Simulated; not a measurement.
# S6Tl4Sn2, PBE: a self-consistent calculation at fixed positions

Program: an electronic-structure code (development build), plane waves with its own PAW datasets. The cell is strained, with displaced atoms. It was generated, and needn't be a real material.

## Input

Lengths are in Å, energies in eV and positions fractional. Keys for the starting density, mixing and convergence are left out.

```yaml
crystal:
  lattice:
    - [0.009524, 3.821361, -0.017522]
    - [11.698578, -1.882066, 0.084241]
    - [0.480128, 0.034942, -7.499542]
  atoms:
    - { symbol: S, position: [0.101054, 0.162724, 0.988977] }
    - { symbol: S, position: [0.887892, 0.825838, 0.03999] }
    - { symbol: Tl, position: [0.513157, 0.018862, 0.760128] }
    - { symbol: Tl, position: [0.497996, 0.994835, 0.249075] }
    - { symbol: Tl, position: [0.353611, 0.673144, 0.798805] }
    - { symbol: Tl, position: [0.691424, 0.333327, 0.217998] }
    - { symbol: Sn, position: [0.164398, 0.296319, 0.721899] }
    - { symbol: Sn, position: [0.833571, 0.705583, 0.272372] }
    - { symbol: S, position: [0.090235, 0.17702, 0.459931] }
    - { symbol: S, position: [0.88746, 0.827202, 0.527637] }
    - { symbol: S, position: [0.749862, 0.426993, 0.704042] }
    - { symbol: S, position: [0.300119, 0.569436, 0.288553] }
kpoints:
  mp_grid: { grid: [5, 2, 3], shift: [0.5, 0.5, 0.5] }
magnetization:
  spin_polarized: false
scf:
  occupations: { method: fermi_dirac }
  lower_state_search: "off"
hamiltonian:
  pseudopotentials: { kind: paw }
  xc: pbe
basis:
  ecutwfc: 420
```

## Result

- Free energy: -63241.4697 eV per cell, -5270.1225 eV per atom (its zero depends on the PAW datasets)
- Energy extrapolated to zero smearing: -63241.4687 eV per cell
- Valence electrons: 116
- k-points at the start of the run: 15
- Spin: not polarised

Electrons near each atom are the smooth valence density's integral over a sphere (radii in Å: S 1.32, Tl 1.40, Sn 1.40). The spheres may overlap, only waves up to 11 Å⁻¹ are summed, and the values aren't ionic charges.

| Atom | Electrons |
|---|---|
| S 1 | 5.22 |
| S 2 | 5.43 |
| Tl 3 | 11.14 |
| Tl 4 | 11.14 |
| Tl 5 | 11.13 |
| Tl 6 | 11.13 |
| Sn 7 | 12.30 |
| Sn 8 | 12.49 |
| S 9 | 5.21 |
| S 10 | 5.21 |
| S 11 | 5.30 |
| S 12 | 5.29 |

Long-wave Fourier components of the smooth valence density, as its integral over the cell times exp(-iG·r), in electrons:

| h k l | d, Å | Re | Im |
|---|---|---|---|
| 0 1 0 | 11.684 | 5.74 | -0.73 |
| 0 0 1 | 7.502 | -0.15 | -1.87 |
| 0 1 1 | 6.484 | 11.4 | 1.38 |
| 0 1 -1 | 6.154 | -7.46 | 1.57 |
| 0 2 0 | 5.842 | -14.8 | -1.19 |
| 0 2 1 | 4.743 | 0.59 | -1.99 |
| 0 2 -1 | 4.486 | -0.55 | -1.84 |
| 0 3 0 | 3.895 | 32.0 | -4.04 |
| 1 0 0 | 3.774 | -5.15 | 2.61 |
| 1 -1 0 | 3.768 | -1.76 | 1.96 |
| 0 0 2 | 3.751 | -42.0 | 0.84 |
| 0 1 2 | 3.633 | -2.42 | 1.43 |
| 0 3 1 | 3.541 | 1.84 | -0.97 |
| 0 1 -2 | 3.513 | 15.8 | 0.51 |

This state isn't known to be the ground state.
